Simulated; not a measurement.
# NS2Cl6Sb, a composed functional: a self-consistent calculation at fixed positions

Program: an electronic-structure code (development build), plane waves with its own PAW datasets. The cell is strained, with displaced atoms. It was generated, and needn't be a real material.

## Input

Lengths are in Å, energies in eV and positions fractional. Keys for the starting density, mixing and convergence are left out.

```yaml
crystal:
  lattice:
    - [-0.038476, 0.082927, 7.28475]
    - [4.686952, -4.031346, 3.570295]
    - [4.644484, 3.936975, -3.620902]
  atoms:
    - { symbol: "N", position: [0.997621, 0.495935, 0.501986] }
    - { symbol: S, position: [0.186731, 0.315854, 0.677827] }
    - { symbol: S, position: [0.823739, 0.679315, 0.30942] }
    - { symbol: Cl, position: [0.300554, 0.707369, 0.298272] }
    - { symbol: Cl, position: [0.715053, 0.291774, 0.711059] }
    - { symbol: Sb, position: [0.000318, 0.0023, 0.007557] }
    - { symbol: Cl, position: [0.234971, 0.192734, 0.164491] }
    - { symbol: Cl, position: [0.246146, 0.816554, 0.832539] }
    - { symbol: Cl, position: [0.751099, 0.184189, 0.174798] }
    - { symbol: Cl, position: [0.743456, 0.832376, 0.820234] }
kpoints:
  mp_grid: { grid: [2, 2, 2], shift: [0, 0, 0] }
magnetization:
  spin_polarized: false
scf:
  occupations: { method: fermi_dirac }
hamiltonian:
  pseudopotentials: { kind: paw }
  xc: { preset: r2scan0, exx: 0.087 }
basis:
  ecutwfc: 500
```

## Result

The hybrid ran on the mesh above. Its free energy and density were then corrected to a 4×3×3 mesh, by adding the change that an r2SCAN run showed between the two meshes.

- Free energy: -15200.2001 eV per cell, -1520.0200 eV per atom (its zero depends on the PAW datasets)
- Valence electrons: 74
- k-points at the start of the run: 8
- Spin: not polarised

Electrons near each atom are the smooth valence density's integral over a sphere (radii in Å: N 1.02, S 1.32, Cl 1.28, Sb 1.40). The spheres may overlap, only waves up to 11 Å⁻¹ are summed, and the values aren't ionic charges.

| Atom | Electrons |
|---|---|
| N 1 | 5.49 |
| S 2 | 6.01 |
| S 3 | 5.76 |
| Cl 4 | 6.22 |
| Cl 5 | 6.23 |
| Sb 6 | 13.09 |
| Cl 7 | 6.20 |
| Cl 8 | 6.20 |
| Cl 9 | 6.20 |
| Cl 10 | 6.19 |

Long-wave Fourier components of the smooth valence density, as its integral over the cell times exp(-iG·r), in electrons:

| h k l | d, Å | Re | Im |
|---|---|---|---|
| 0 1 0 | 6.155 | 11.0 | -0.74 |
| 0 0 1 | 6.035 | 12.3 | -0.46 |
| 1 0 -1 | 5.770 | 10.7 | 0.74 |
| 1 1 0 | 5.712 | 10.7 | -0.58 |
| 1 0 0 | 5.463 | 17.7 | 0.12 |
| 1 1 -1 | 5.340 | 17.7 | 0.40 |
| 0 1 1 | 4.665 | 21.1 | -0.12 |
| 0 1 -1 | 4.024 | 20.2 | -0.68 |
| 2 1 -1 | 3.642 | 10.9 | -0.99 |
| 1 -1 -1 | 3.585 | 13.8 | 0.83 |
| 1 2 0 | 3.523 | 13.2 | 0.66 |
| 1 1 1 | 3.511 | 13.1 | -0.66 |
| 1 0 -2 | 3.503 | 13.0 | 0.14 |
| 1 -1 0 | 3.349 | 2.47 | 1.34 |

This state isn't known to be the ground state.
